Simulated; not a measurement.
# Zn2Ca2N2, a composed functional: a self-consistent calculation at fixed positions

Program: an electronic-structure code (development build), plane waves with its own PAW datasets. The cell is a known structure type with other elements put in, at an estimated volume, with no exact symmetry. It was generated, and needn't be a real material.

## Input

Lengths are in Å, energies in eV and positions fractional. Keys for the starting density, mixing and convergence are left out.

```yaml
crystal:
  lattice:
    - [3.38492183, -0.07183625, -0.00118443]
    - [-0.07183625, 3.42264803, -0.01808778]
    - [-0.00250657, -0.03829397, 7.10376965]
  atoms:
    - { symbol: Zn, position: [0.962435, 0.542027, 0.119158] }
    - { symbol: Zn, position: [0.497538, 0.999599, 0.927227] }
    - { symbol: Ca, position: [0.024875, 0.532875, 0.635324] }
    - { symbol: Ca, position: [0.474938, 0.952624, 0.355484] }
    - { symbol: "N", position: [0.002109, 0.501991, 0.330852] }
    - { symbol: "N", position: [0.428823, 0.020716, 0.634839] }
kpoints:
  mp_grid: { grid: [5, 5, 3], shift: [0.0, 0.0, 0.5] }
magnetization:
  spin_polarized: false
scf:
  occupations: { method: fermi_dirac }
  lower_state_search: "off"
hamiltonian:
  pseudopotentials: { kind: paw }
  xc: { exchange: pbe, correlation: lda }
basis:
  ecutwfc: 420
```

## Result

- Free energy: -11160.7701 eV per cell, -1860.1283 eV per atom (its zero depends on the PAW datasets)
- Energy extrapolated to zero smearing: -11160.7311 eV per cell
- Valence electrons: 54
- k-points at the start of the run: 38
- Spin: not polarised

Electrons near each atom are the smooth valence density's integral over a sphere (radii in Å: Zn 1.40, Ca 1.40, N 1.02). The spheres may overlap, only waves up to 11 Å⁻¹ are summed, and the values aren't ionic charges.

| Atom | Electrons |
|---|---|
| Zn 1 | 12.68 |
| Zn 2 | 11.28 |
| Ca 3 | 9.03 |
| Ca 4 | 9.16 |
| N 5 | 5.32 |
| N 6 | 4.94 |

Long-wave Fourier components of the smooth valence density, as its integral over the cell times exp(-iG·r), in electrons:

| h k l | d, Å | Re | Im |
|---|---|---|---|
| 0 0 1 | 7.104 | 1.31 | -3.56 |
| 0 0 2 | 3.552 | 1.30 | -2.63 |
| 0 1 0 | 3.420 | 0.17 | 5.10 |
| 1 0 0 | 3.383 | 0.12 | -1.73 |
| 0 1 -1 | 3.095 | -1.01 | -6.42 |
| 0 1 1 | 3.069 | 3.73 | 6.70 |
| 1 0 -1 | 3.055 | -3.97 | 9.73 |
| 1 0 1 | 3.053 | 1.04 | -2.53 |
| 0 1 -2 | 2.477 | 3.62 | -17.0 |
| 1 -1 0 | 2.458 | -28.8 | -4.82 |
| 1 0 -2 | 2.451 | -5.33 | 17.7 |
| 0 1 2 | 2.451 | 5.85 | 16.3 |
| 1 0 2 | 2.448 | -4.10 | -16.6 |
| 0 0 3 | 2.368 | 10.2 | 3.93 |

This state isn't known to be the ground state.
